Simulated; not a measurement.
# Ge4Zr2, PBE: a self-consistent calculation at fixed positions

Program: an electronic-structure code (development build), plane waves with its own PAW datasets. The cell is a crystal's, with a point defect. It was generated, and needn't be a real material.

## Input

Lengths are in Å, energies in eV and positions fractional. Keys for the starting density, mixing and convergence are left out.

```yaml
crystal:
  lattice:
    - [3.768911, -0.018596, 0.015605]
    - [1.921199, -7.449097, -0.020314]
    - [-0.015487, -0.014122, -3.899023]
  atoms:
    - { symbol: Ge, position: [0.736014, 0.488506, 0.776952] }
    - { symbol: Zr, position: [0.214238, 0.509706, 0.232662] }
    - { symbol: Zr, position: [0.126894, 0.785709, 0.758582] }
    - { symbol: Ge, position: [0.865678, 0.217585, 0.23467] }
    - { symbol: Ge, position: [0.426781, 0.102675, 0.7136] }
    - { symbol: Ge, position: [0.558495, 0.881859, 0.270043] }
kpoints:
  mp_grid: { grid: [5, 3, 5], shift: [0.5, 0.5, 0.0] }
magnetization:
  spin_polarized: false
scf:
  occupations: { method: fermi_dirac, width: 0.0607 }
  lower_state_search: "off"
hamiltonian:
  pseudopotentials: { kind: paw }
  xc: pbe
basis:
  ecutwfc: 420
```

## Result

- Free energy: -25547.5381 eV per cell, -4257.9230 eV per atom (its zero depends on the PAW datasets)
- Energy extrapolated to zero smearing: -25547.5105 eV per cell
- Valence electrons: 80
- k-points at the start of the run: 38
- Spin: not polarised

Electrons near each atom are the smooth valence density's integral over a sphere (radii in Å: Ge 1.40, Zr 1.40). The spheres may overlap, only waves up to 11 Å⁻¹ are summed, and the values aren't ionic charges.

| Atom | Electrons |
|---|---|
| Ge 1 | 13.26 |
| Zr 2 | 10.30 |
| Zr 3 | 10.25 |
| Ge 4 | 12.87 |
| Ge 5 | 12.95 |
| Ge 6 | 13.16 |

Long-wave Fourier components of the smooth valence density, as its integral over the cell times exp(-iG·r), in electrons:

| h k l | d, Å | Re | Im |
|---|---|---|---|
| 0 1 0 | 7.439 | 1.43 | -1.76 |
| 0 0 1 | 3.899 | 0.32 | -0.26 |
| 0 2 0 | 3.720 | 5.38 | -0.06 |
| 1 1 0 | 3.662 | -4.47 | -6.88 |
| 1 0 0 | 3.645 | -6.70 | 5.42 |
| 0 1 1 | 3.464 | -7.70 | -3.72 |
| 0 1 -1 | 3.443 | -2.55 | 3.42 |
| 1 2 0 | 3.015 | -17.4 | -1.57 |
| 1 -1 0 | 2.986 | -19.1 | -1.21 |
| 0 2 1 | 2.701 | 10.2 | 9.80 |
| 0 2 -1 | 2.681 | -9.39 | -8.38 |
| 1 1 -1 | 2.677 | 2.43 | 0.29 |
| 1 0 -1 | 2.675 | -0.01 | 5.72 |
| 1 1 1 | 2.661 | 5.91 | -2.68 |

This state isn't known to be the ground state.
